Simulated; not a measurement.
# Ti10RhSb4, a composed functional: a self-consistent calculation at fixed positions

Program: an electronic-structure code (development build), plane waves with its own PAW datasets. The cell is a crystal's, with a point defect. It was generated, and needn't be a real material.

## Input

Lengths are in Å, energies in eV and positions fractional. Keys for the starting density, mixing and convergence are left out.

```yaml
crystal:
  lattice:
    - [0.002875, -0.009557, 5.308888]
    - [5.262778, -5.275333, 2.66671]
    - [5.251341, 5.266771, -2.661036]
  atoms:
    - { symbol: Ti, position: [0.206484, 0.85986, 0.283693] }
    - { symbol: Ti, position: [0.060399, 0.738386, 0.852902] }
    - { symbol: Ti, position: [0.791679, 0.142929, 0.711209] }
    - { symbol: Ti, position: [0.930249, 0.289376, 0.13636] }
    - { symbol: Ti, position: [0.294154, 0.277758, 0.858471] }
    - { symbol: Ti, position: [0.438601, 0.861071, 0.718965] }
    - { symbol: Ti, position: [0.722214, 0.711478, 0.1356] }
    - { symbol: Ti, position: [0.54777, 0.145829, 0.272129] }
    - { symbol: Ti, position: [0.736783, 0.508935, 0.507599] }
    - { symbol: Ti, position: [0.246349, 0.499754, 0.502042] }
    - { symbol: Rh, position: [0.75449, 0.998896, 0.994703] }
    - { symbol: Sb, position: [0.666349, 0.495793, 0.830794] }
    - { symbol: Sb, position: [0.160229, 0.176904, 0.500479] }
    - { symbol: Sb, position: [0.314514, 0.509446, 0.170574] }
    - { symbol: Sb, position: [0.850461, 0.828726, 0.504831] }
kpoints:
  mp_grid: { grid: [4, 3, 3], shift: [0.0, 0.0, 0.0] }
magnetization:
  spin_polarized: false
scf:
  occupations: { method: fermi_dirac }
  lower_state_search: "off"
hamiltonian:
  pseudopotentials: { kind: paw }
  xc: { exchange: r2scan, correlation: pbe }
basis:
  ecutwfc: 500
```

## Result

- Free energy: -57456.8560 eV per cell, -3830.4571 eV per atom (its zero depends on the PAW datasets)
- Energy extrapolated to zero smearing: -57456.5807 eV per cell
- Valence electrons: 197
- k-points at the start of the run: 19
- Spin: not polarised

Electrons near each atom are the smooth valence density's integral over a sphere (radii in Å: Ti 1.40, Rh 1.40, Sb 1.40). The spheres may overlap, only waves up to 11 Å⁻¹ are summed, and the values aren't ionic charges.

| Atom | Electrons |
|---|---|
| Ti 1 | 10.70 |
| Ti 2 | 10.77 |
| Ti 3 | 10.72 |
| Ti 4 | 10.71 |
| Ti 5 | 10.70 |
| Ti 6 | 10.72 |
| Ti 7 | 10.70 |
| Ti 8 | 10.66 |
| Ti 9 | 10.91 |
| Ti 10 | 10.96 |
| Rh 11 | 16.42 |
| Sb 12 | 13.39 |
| Sb 13 | 13.36 |
| Sb 14 | 13.37 |
| Sb 15 | 13.39 |

Long-wave Fourier components of the smooth valence density, as its integral over the cell times exp(-iG·r), in electrons:

| h k l | d, Å | Re | Im |
|---|---|---|---|
| 0 1 0 | 7.447 | -1.34 | 0.66 |
| 0 0 1 | 7.435 | -0.93 | 2.13 |
| 0 1 -1 | 5.266 | 1.81 | -2.27 |
| 0 1 1 | 5.257 | 1.87 | 1.61 |
| 1 1 -1 | 4.747 | -1.57 | 11.6 |
| 1 1 0 | 4.741 | -0.83 | 14.9 |
| 1 0 -1 | 4.737 | 3.77 | 16.1 |
| 1 0 0 | 4.734 | 2.86 | 12.9 |
| 0 2 0 | 3.724 | -0.28 | 0.96 |
| 0 0 2 | 3.717 | 1.57 | -2.56 |
| 1 2 -1 | 3.530 | 12.1 | 13.7 |
| 1 2 0 | 3.526 | -13.1 | 15.5 |
| 1 1 -2 | 3.526 | -10.8 | 9.05 |
| 1 0 -2 | 3.521 | 11.9 | 15.1 |

This state isn't known to be the ground state.
